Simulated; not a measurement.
# Ag4EuSb2, r2SCAN: a self-consistent calculation at fixed positions

Program: an electronic-structure code (development build), plane waves with its own PAW datasets. The cell is a crystal's, with a point defect. It was generated, and needn't be a real material.

## Input

Lengths are in Å, energies in eV and positions fractional. Keys for the starting density, mixing and convergence are left out.

```yaml
crystal:
  lattice:
    - [2.301456, 4.023438, -0.022299]
    - [-2.342546, 4.047161, 0.059249]
    - [-0.128371, -2.653036, 8.039845]
  atoms:
    - { symbol: Ag, position: [0.986148, 0.004439, 0.006829] }
    - { symbol: Ag, position: [0.139117, 0.164094, 0.439334] }
    - { symbol: Ag, position: [0.844345, 0.8615, 0.582798] }
    - { symbol: Ag, position: [0.429956, 0.43315, 0.320686] }
    - { symbol: Eu, position: [0.52523, 0.551335, 0.674093] }
    - { symbol: Sb, position: [0.309301, 0.214392, 0.78301] }
    - { symbol: Sb, position: [0.703837, 0.750503, 0.240472] }
kpoints:
  mp_grid: { grid: [5, 5, 3], shift: [0.5, 0.5, 0.0] }
magnetization:
  spin_polarized: false
scf:
  occupations: { method: fermi_dirac }
  lower_state_search: standard
hamiltonian:
  pseudopotentials: { kind: paw }
  xc: r2scan
basis:
  ecutwfc: 500
```

## Result

- Free energy: -52185.7227 eV per cell, -7455.1032 eV per atom (its zero depends on the PAW datasets)
- Energy extrapolated to zero smearing: -52185.6249 eV per cell
- Valence electrons: 123
- k-points at the start of the run: 38
- Spin: not polarised

Electrons near each atom are the smooth valence density's integral over a sphere (radii in Å: Ag 1.40, Eu 1.40, Sb 1.40). The spheres may overlap, only waves up to 11 Å⁻¹ are summed, and the values aren't ionic charges.

| Atom | Electrons |
|---|---|
| Ag 1 | 17.87 |
| Ag 2 | 18.20 |
| Ag 3 | 18.33 |
| Ag 4 | 18.23 |
| Eu 5 | 15.13 |
| Sb 6 | 13.41 |
| Sb 7 | 13.15 |

Long-wave Fourier components of the smooth valence density, as its integral over the cell times exp(-iG·r), in electrons:

| h k l | d, Å | Re | Im |
|---|---|---|---|
| 0 0 1 | 8.048 | -25.3 | -1.17 |
| 0 0 2 | 4.024 | -3.91 | 1.05 |
| 0 1 0 | 4.008 | 9.74 | -3.89 |
| 1 1 -1 | 3.974 | 13.0 | -0.25 |
| 1 0 0 | 3.936 | 0.46 | -2.05 |
| 1 1 0 | 3.837 | 4.98 | 5.44 |
| 1 0 -1 | 3.832 | 6.27 | 0.64 |
| 0 1 -1 | 3.792 | 8.90 | -4.89 |
| 0 1 1 | 3.414 | 11.5 | 6.56 |
| 1 1 -2 | 3.341 | 8.09 | 0.34 |
| 1 0 1 | 3.299 | 9.98 | 2.59 |
| 1 0 -2 | 3.123 | 15.0 | 4.83 |
| 1 1 1 | 3.110 | 8.20 | -1.35 |
| 0 1 -2 | 3.047 | 5.32 | 1.61 |

This state isn't known to be the ground state.
